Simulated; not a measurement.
# ZnHf, a composed functional with spin-orbit coupling: a self-consistent calculation at fixed positions

Program: an electronic-structure code (development build), plane waves with its own PAW datasets. The cell is a known structure type with other elements put in, at an estimated volume. It was generated, and needn't be a real material.

## Input

Lengths are in Å, energies in eV and positions fractional. Keys for the starting density, mixing and convergence are left out.

```yaml
crystal:
  lattice:
    - [3.333299, 0.0, 0.0]
    - [0.0, 3.333299, 0.0]
    - [0.0, 0.0, 3.333299]
  atoms:
    - { symbol: Zn, position: [0.5, 0.5, 0.5] }
    - { symbol: Hf, position: [0.0, 0.0, 0.0] }
kpoints:
  mp_grid: { grid: [3, 3, 3], shift: [0, 0, 0] }
magnetization:
  noncollinear: true
  spin_orbit: true
scf:
  occupations: { method: fermi_dirac, width: 0.0574 }
hamiltonian:
  pseudopotentials: { kind: paw_fr }
  xc:
    exchange: hjs_pbesol
    correlation: pbesol
    exx: { coeff: 0.174, omega: 0.274 }
basis:
  ecutwfc: 420
```

## Result

The hybrid ran on the mesh above. Its free energy and density were then corrected to a 5×5×5 mesh, by adding the change that a PBEsol run showed between the two meshes.

- Free energy: -18915.4970 eV per cell, -9457.7485 eV per atom (its zero depends on the PAW datasets)
- Valence electrons: 38
- k-points at the start of the run: 4
- Spin: spinor wavefunctions, with every site's spin moment under 0.01 μB

Electrons near each atom are the smooth valence density's integral over a sphere (radii in Å: Zn 1.40, Hf 1.40). The spheres may overlap, only waves up to 11 Å⁻¹ are summed, and the values aren't ionic charges.

| Atom | Electrons |
|---|---|
| Zn 1 | 11.49 |
| Hf 2 | 23.89 |

Long-wave Fourier components of the smooth valence density, as its integral over the cell times exp(-iG·r), in electrons:

| h k l | d, Å | Re | Im |
|---|---|---|---|
| 0 0 1 | 3.333 | 9.54 | 0.00 |
| 0 1 0 | 3.333 | 9.54 | 0.00 |
| 1 0 0 | 3.333 | 9.54 | 0.00 |
| 0 1 1 | 2.357 | 21.5 | 0.00 |
| 0 1 -1 | 2.357 | 21.5 | 0.00 |
| 1 0 1 | 2.357 | 21.5 | 0.00 |
| 1 0 -1 | 2.357 | 21.5 | 0.00 |
| 1 1 0 | 2.357 | 21.5 | 0.00 |
| 1 -1 0 | 2.357 | 21.5 | 0.00 |
| 1 1 1 | 1.925 | 5.48 | 0.00 |
| 1 1 -1 | 1.925 | 5.48 | 0.00 |
| 1 -1 1 | 1.925 | 5.48 | 0.00 |
| 1 -1 -1 | 1.925 | 5.48 | 0.00 |
| 0 0 2 | 1.667 | 15.0 | 0.00 |

This state isn't known to be the ground state.
